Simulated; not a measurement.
# Zn4Au2Cu2, a composed functional: a self-consistent calculation at fixed positions

Program: an electronic-structure code (development build), plane waves with its own PAW datasets. The cell is a crystal's, with a point defect. It was generated, and needn't be a real material.

## Input

Lengths are in Å, energies in eV and positions fractional. Keys for the starting density, mixing and convergence are left out.

```yaml
crystal:
  lattice:
    - [-3.036809, 0.002883, 3.053307]
    - [3.037284, 0.047203, 3.053782]
    - [0.044319, 5.942704, 0.050086]
  atoms:
    - { symbol: Zn, position: [0.009373, 0.502768, 0.224127] }
    - { symbol: Zn, position: [0.447475, 0.922404, 0.765386] }
    - { symbol: Zn, position: [0.994424, 0.487691, 0.721969] }
    - { symbol: Au, position: [0.549568, 0.015629, 0.243061] }
    - { symbol: Zn, position: [0.034607, 0.022994, 0.972033] }
    - { symbol: Au, position: [0.496688, 0.541998, 0.505585] }
    - { symbol: Cu, position: [0.038817, 0.980355, 0.499301] }
    - { symbol: Cu, position: [0.485661, 0.530414, 0.007369] }
kpoints:
  mp_grid: { grid: [4, 4, 3], shift: [0.5, 0.0, 0.5] }
magnetization:
  spin_polarized: false
scf:
  occupations: { method: cold, width: 0.2479 }
  lower_state_search: "off"
hamiltonian:
  pseudopotentials: { kind: paw }
  xc: { exchange: { b88: 0.25, pbe: 0.75 }, correlation: pbe }
basis:
  ecutwfc: 420
```

## Result

- Free energy: -52858.1568 eV per cell, -6607.2696 eV per atom (its zero depends on the PAW datasets)
- Energy extrapolated to zero smearing: -52858.1589 eV per cell
- Valence electrons: 124
- k-points at the start of the run: 24
- Spin: not polarised

Electrons near each atom are the smooth valence density's integral over a sphere (radii in Å: Zn 1.40, Au 1.40, Cu 1.40). The spheres may overlap, only waves up to 11 Å⁻¹ are summed, and the values aren't ionic charges.

| Atom | Electrons |
|---|---|
| Zn 1 | 11.42 |
| Zn 2 | 11.89 |
| Zn 3 | 11.58 |
| Au 4 | 18.14 |
| Zn 5 | 11.58 |
| Au 6 | 18.19 |
| Cu 7 | 18.72 |
| Cu 8 | 18.82 |

Long-wave Fourier components of the smooth valence density, as its integral over the cell times exp(-iG·r), in electrons:

| h k l | d, Å | Re | Im |
|---|---|---|---|
| 0 0 1 | 5.942 | -4.40 | -4.33 |
| 1 0 0 | 4.306 | -9.32 | -6.84 |
| 0 1 0 | 4.306 | -0.59 | 10.2 |
| 0 1 1 | 3.524 | -12.0 | -6.54 |
| 1 0 1 | 3.489 | -3.63 | 6.13 |
| 1 0 -1 | 3.485 | -16.5 | -5.27 |
| 0 1 -1 | 3.451 | -3.16 | 0.09 |
| 1 1 0 | 3.053 | 15.1 | -11.0 |
| 1 -1 0 | 3.037 | 10.7 | 6.08 |
| 0 0 2 | 2.971 | 12.8 | -4.17 |
| 1 1 1 | 2.734 | 8.22 | 5.37 |
| 1 -1 -1 | 2.720 | -4.33 | 1.81 |
| 1 1 -1 | 2.697 | -15.8 | -5.42 |
| 1 -1 1 | 2.688 | -1.93 | 9.13 |

This state isn't known to be the ground state.
